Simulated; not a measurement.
# Au2B2La, a composed functional: a self-consistent calculation at fixed positions

Program: an electronic-structure code (development build), plane waves with its own PAW datasets. The cell is a known structure type with other elements put in, at an estimated volume. It was generated, and needn't be a real material.

## Input

Lengths are in Å, energies in eV and positions fractional. Keys for the starting density, mixing and convergence are left out.

```yaml
crystal:
  lattice:
    - [0.0, 3.948201, 0.0]
    - [3.948201, 0.0, 0.0]
    - [1.9741, 1.9741, -4.890437]
  atoms:
    - { symbol: Au, position: [0.75, 0.25, 0.5] }
    - { symbol: Au, position: [0.25, 0.75, 0.5] }
    - { symbol: B, position: [0.378, 0.378, 0.244] }
    - { symbol: B, position: [0.622, 0.622, 0.756] }
    - { symbol: La, position: [0.0, 0.0, 0.0] }
kpoints:
  mp_grid: { grid: [3, 3, 2], shift: [0, 0, 0] }
magnetization:
  spin_polarized: false
scf:
  occupations: { method: fermi_dirac }
hamiltonian:
  pseudopotentials: { kind: paw }
  xc: { preset: r2scan0, exx: 0.365 }
basis:
  ecutwfc: 500
```

## Result

The hybrid ran on the mesh above. Its free energy and density were then corrected to a 5×5×4 mesh, by adding the change that an r2SCAN run showed between the two meshes.

- Free energy: -32895.0545 eV per cell, -6579.0109 eV per atom (its zero depends on the PAW datasets)
- Valence electrons: 55
- k-points at the start of the run: 8
- Spin: not polarised

Electrons near each atom are the smooth valence density's integral over a sphere (radii in Å: Au 1.40, B 1.15, La 1.40). The spheres may overlap, only waves up to 11 Å⁻¹ are summed, and the values aren't ionic charges.

| Atom | Electrons |
|---|---|
| Au 1 | 18.26 |
| Au 2 | 18.26 |
| B 3 | 2.59 |
| B 4 | 2.59 |
| La 5 | 8.22 |

Long-wave Fourier components of the smooth valence density, as its integral over the cell times exp(-iG·r), in electrons:

| h k l | d, Å | Re | Im |
|---|---|---|---|
| 0 0 1 | 4.890 | -23.9 | 0.00 |
| 0 1 0 | 3.661 | 2.80 | 0.00 |
| 1 0 0 | 3.661 | 2.80 | 0.00 |
| 0 1 1 | 3.661 | 2.80 | 0.00 |
| 1 0 1 | 3.661 | 2.80 | 0.00 |
| 1 1 1 | 2.792 | -16.2 | 0.00 |
| 1 -1 0 | 2.792 | -16.2 | 0.00 |
| 0 1 2 | 2.514 | 3.91 | 0.00 |
| 0 1 -1 | 2.514 | 3.91 | 0.00 |
| 1 0 2 | 2.514 | 3.91 | 0.00 |
| 1 0 -1 | 2.514 | 3.91 | 0.00 |
| 0 0 2 | 2.445 | 19.6 | 0.00 |
| 1 1 0 | 2.425 | 21.4 | 0.00 |
| 1 1 2 | 2.425 | 21.4 | 0.00 |

This state isn't known to be the ground state.
